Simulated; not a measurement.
# Li3ErHg2, r2SCAN: a self-consistent calculation at fixed positions

Program: an electronic-structure code (development build), plane waves with its own PAW datasets. The cell is a known structure type with other elements put in, at an estimated volume. It was generated, and needn't be a real material.

## Input

Lengths are in Å, energies in eV and positions fractional. Keys for the starting density, mixing and convergence are left out.

```yaml
crystal:
  lattice:
    - [2.205839, 3.820621, 0.0]
    - [-2.205839, 3.820621, 0.0]
    - [0.0, 0.0, 7.027945]
  atoms:
    - { symbol: Li, position: [0.3333, 0.3334, 0.644] }
    - { symbol: Li, position: [0.6667, 0.6666, 0.356] }
    - { symbol: Li, position: [0.0, 0.0, 0.5] }
    - { symbol: Er, position: [0.0, 0.0, 0.0] }
    - { symbol: Hg, position: [0.3333, 0.3334, 0.25219] }
    - { symbol: Hg, position: [0.6667, 0.6666, 0.74781] }
kpoints:
  mp_grid: { grid: [5, 5, 3], shift: [0.0, 0.0, 0.0] }
magnetization:
  spin_polarized: false
scf:
  occupations: { method: fermi_dirac }
  lower_state_search: standard
hamiltonian:
  pseudopotentials: { kind: paw }
  xc: r2scan
basis:
  ecutwfc: 500
```

## Result

- Free energy: -40369.7991 eV per cell, -6728.2999 eV per atom (its zero depends on the PAW datasets)
- Energy extrapolated to zero smearing: -40369.5706 eV per cell
- Valence electrons: 71
- k-points at the start of the run: 24
- Spin: not polarised

Electrons near each atom are the smooth valence density's integral over a sphere (radii in Å: Li 1.40, Er 1.40, Hg 1.40). The spheres may overlap, only waves up to 11 Å⁻¹ are summed, and the values aren't ionic charges.

| Atom | Electrons |
|---|---|
| Li 1 | 2.87 |
| Li 2 | 2.87 |
| Li 3 | 2.67 |
| Er 4 | 19.91 |
| Hg 5 | 18.72 |
| Hg 6 | 18.72 |

Long-wave Fourier components of the smooth valence density, as its integral over the cell times exp(-iG·r), in electrons:

| h k l | d, Å | Re | Im |
|---|---|---|---|
| 0 0 1 | 7.028 | 13.6 | 0.00 |
| 0 1 0 | 3.821 | 1.75 | 0.00 |
| 1 1 0 | 3.821 | 1.77 | 0.00 |
| 1 0 0 | 3.821 | 1.77 | 0.00 |
| 0 0 2 | 3.514 | -11.2 | 0.00 |
| 0 1 1 | 3.357 | -5.95 | 0.00 |
| 0 1 -1 | 3.357 | 35.8 | 0.00 |
| 1 1 1 | 3.357 | 35.8 | 0.00 |
| 1 1 -1 | 3.357 | -5.96 | 0.00 |
| 1 0 1 | 3.357 | -5.96 | 0.00 |
| 1 0 -1 | 3.357 | 35.8 | 0.00 |
| 0 1 2 | 2.586 | 23.7 | 0.00 |
| 0 1 -2 | 2.586 | 28.3 | 0.00 |
| 1 0 2 | 2.586 | 23.7 | 0.00 |

This state isn't known to be the ground state.
